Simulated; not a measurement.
# SnNi2Cu, r2SCAN: a self-consistent calculation at fixed positions

Program: an electronic-structure code (development build), plane waves with its own PAW datasets. The cell is strained, with displaced atoms. It was generated, and needn't be a real material.

## Input

Lengths are in Å, energies in eV and positions fractional. Keys for the starting density, mixing and convergence are left out.

```yaml
crystal:
  lattice:
    - [-0.092346, 3.052733, 3.041514]
    - [2.970414, -0.015124, 2.964293]
    - [2.931299, 2.936397, 0.023991]
  atoms:
    - { symbol: Sn, position: [0.467719, 0.464445, 0.581757] }
    - { symbol: Ni, position: [0.203416, 0.334024, 0.202862] }
    - { symbol: Ni, position: [0.750369, 0.719914, 0.772715] }
    - { symbol: Cu, position: [0.057802, 0.941312, 0.952521] }
kpoints:
  mp_grid: { grid: [5, 5, 5], shift: [0.0, 0.0, 0.0] }
magnetization:
  spin_polarized: false
scf:
  occupations: { method: fermi_dirac }
  lower_state_search: "off"
hamiltonian:
  pseudopotentials: { kind: paw }
  xc: r2scan
basis:
  ecutwfc: 500
```

## Result

- Free energy: -24359.1249 eV per cell, -6089.7812 eV per atom (its zero depends on the PAW datasets)
- Energy extrapolated to zero smearing: -24359.0853 eV per cell
- Valence electrons: 69
- k-points at the start of the run: 63
- Spin: not polarised

Electrons near each atom are the smooth valence density's integral over a sphere (radii in Å: Sn 1.40, Ni 1.38, Cu 1.40). The spheres may overlap, only waves up to 11 Å⁻¹ are summed, and the values aren't ionic charges.

| Atom | Electrons |
|---|---|
| Sn 1 | 12.74 |
| Ni 2 | 18.22 |
| Ni 3 | 17.82 |
| Cu 4 | 18.98 |

Long-wave Fourier components of the smooth valence density, as the integral over the cell of the density times exp(-iG·r), in electrons:

| h k l | d, Å | Re | Im |
|---|---|---|---|
| 1 0 0 | 3.570 | 9.76 | -6.82 |
| 0 1 0 | 3.450 | -4.56 | 5.29 |
| 1 1 1 | 3.427 | 5.43 | 5.41 |
| 0 0 1 | 3.390 | 13.2 | 9.42 |
| 1 0 1 | 2.999 | -2.55 | -9.13 |
| 0 1 1 | 2.995 | -7.72 | 9.22 |
| 1 1 0 | 2.989 | -4.71 | 4.15 |
| 1 -1 0 | 2.166 | 33.3 | -2.14 |
| 2 1 1 | 2.153 | 39.3 | 4.27 |
| 1 0 -1 | 2.134 | 35.7 | -2.18 |
| 1 2 1 | 2.098 | 35.1 | 5.71 |
| 0 1 -1 | 2.083 | 33.4 | 0.07 |
| 1 1 2 | 2.074 | 35.0 | 6.31 |
| 2 0 1 | 1.849 | -4.01 | -7.39 |

This state isn't known to be the ground state. Spin polarisation was switched off, and a magnetic state may lie much lower.
